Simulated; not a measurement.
# Sb2Zn2PtO8, r2SCAN: a self-consistent calculation at fixed positions

Program: an electronic-structure code (development build), plane waves with its own PAW datasets. The cell is a known structure type with other elements put in, then strained and with its atoms displaced. It was generated, and needn't be a real material.

## Input

Lengths are in Å, energies in eV and positions fractional. Keys for the starting density, mixing and convergence are left out.

```yaml
crystal:
  lattice:
    - [5.297447, -0.006183, -0.00216]
    - [0.387965, 6.950531, -0.013243]
    - [-2.074986, -1.792484, 4.7968]
  atoms:
    - { symbol: Sb, position: [0.859216, 0.263771, 0.135685] }
    - { symbol: Sb, position: [0.153415, 0.722692, 0.859489] }
    - { symbol: Zn, position: [0.263409, 0.170507, 0.739361] }
    - { symbol: Zn, position: [0.765652, 0.83026, 0.283717] }
    - { symbol: Pt, position: [0.487594, 0.502286, 0.505667] }
    - { symbol: O, position: [0.616436, 0.147512, 0.800212] }
    - { symbol: O, position: [0.385987, 0.860379, 0.216664] }
    - { symbol: O, position: [0.192994, 0.323044, 0.131724] }
    - { symbol: O, position: [0.797809, 0.686673, 0.877346] }
    - { symbol: O, position: [0.719409, 0.507048, 0.290063] }
    - { symbol: O, position: [0.239341, 0.512505, 0.705782] }
    - { symbol: O, position: [0.929499, 0.117618, 0.344683] }
    - { symbol: O, position: [0.077965, 0.881291, 0.63909] }
kpoints:
  mp_grid: { grid: [4, 3, 4], shift: [0.5, 0.0, 0.0] }
magnetization:
  spin_polarized: false
scf:
  occupations: { method: cold, width: 0.0665 }
  lower_state_search: "off"
hamiltonian:
  pseudopotentials: { kind: paw }
  xc: r2scan
basis:
  ecutwfc: 500
```

## Result

- Free energy: -36725.4137 eV per cell, -2825.0318 eV per atom (its zero depends on the PAW datasets)
- Energy extrapolated to zero smearing: -36725.4137 eV per cell
- Valence electrons: 120
- k-points at the start of the run: 24
- Spin: not polarised

Electrons near each atom are the smooth valence density's integral over a sphere (radii in Å: Sb 1.40, Zn 1.40, Pt 1.40, O 0.95). The spheres may overlap, only waves up to 11 Å⁻¹ are summed, and the values aren't ionic charges.

| Atom | Electrons |
|---|---|
| Sb 1 | 14.93 |
| Sb 2 | 15.28 |
| Zn 3 | 11.58 |
| Zn 4 | 11.52 |
| Pt 5 | 17.14 |
| O 6 | 5.91 |
| O 7 | 5.77 |
| O 8 | 5.78 |
| O 9 | 5.71 |
| O 10 | 5.80 |
| O 11 | 6.17 |
| O 12 | 5.91 |
| O 13 | 5.83 |

Long-wave Fourier components of the smooth valence density, as its integral over the cell times exp(-iG·r), in electrons:

| h k l | d, Å | Re | Im |
|---|---|---|---|
| 0 1 0 | 6.505 | -9.32 | 0.81 |
| 1 0 0 | 4.891 | 3.83 | -1.83 |
| 0 0 1 | 4.793 | -1.55 | 0.17 |
| 0 1 -1 | 4.737 | 12.4 | -1.02 |
| 1 0 -1 | 4.350 | -15.5 | 2.52 |
| 1 1 -1 | 4.105 | 9.20 | -0.65 |
| 1 -1 0 | 4.084 | 13.0 | 1.48 |
| 1 1 0 | 3.756 | 12.3 | 2.25 |
| 0 1 1 | 3.338 | 2.88 | -3.38 |
| 0 2 -1 | 3.282 | -54.4 | -1.73 |
| 1 -1 -1 | 3.268 | -43.2 | 2.40 |
| 0 2 0 | 3.253 | -13.8 | -2.44 |
| 1 2 -1 | 2.974 | 20.1 | 0.47 |
| 1 -1 1 | 2.970 | -3.52 | -2.74 |

This state isn't known to be the ground state.
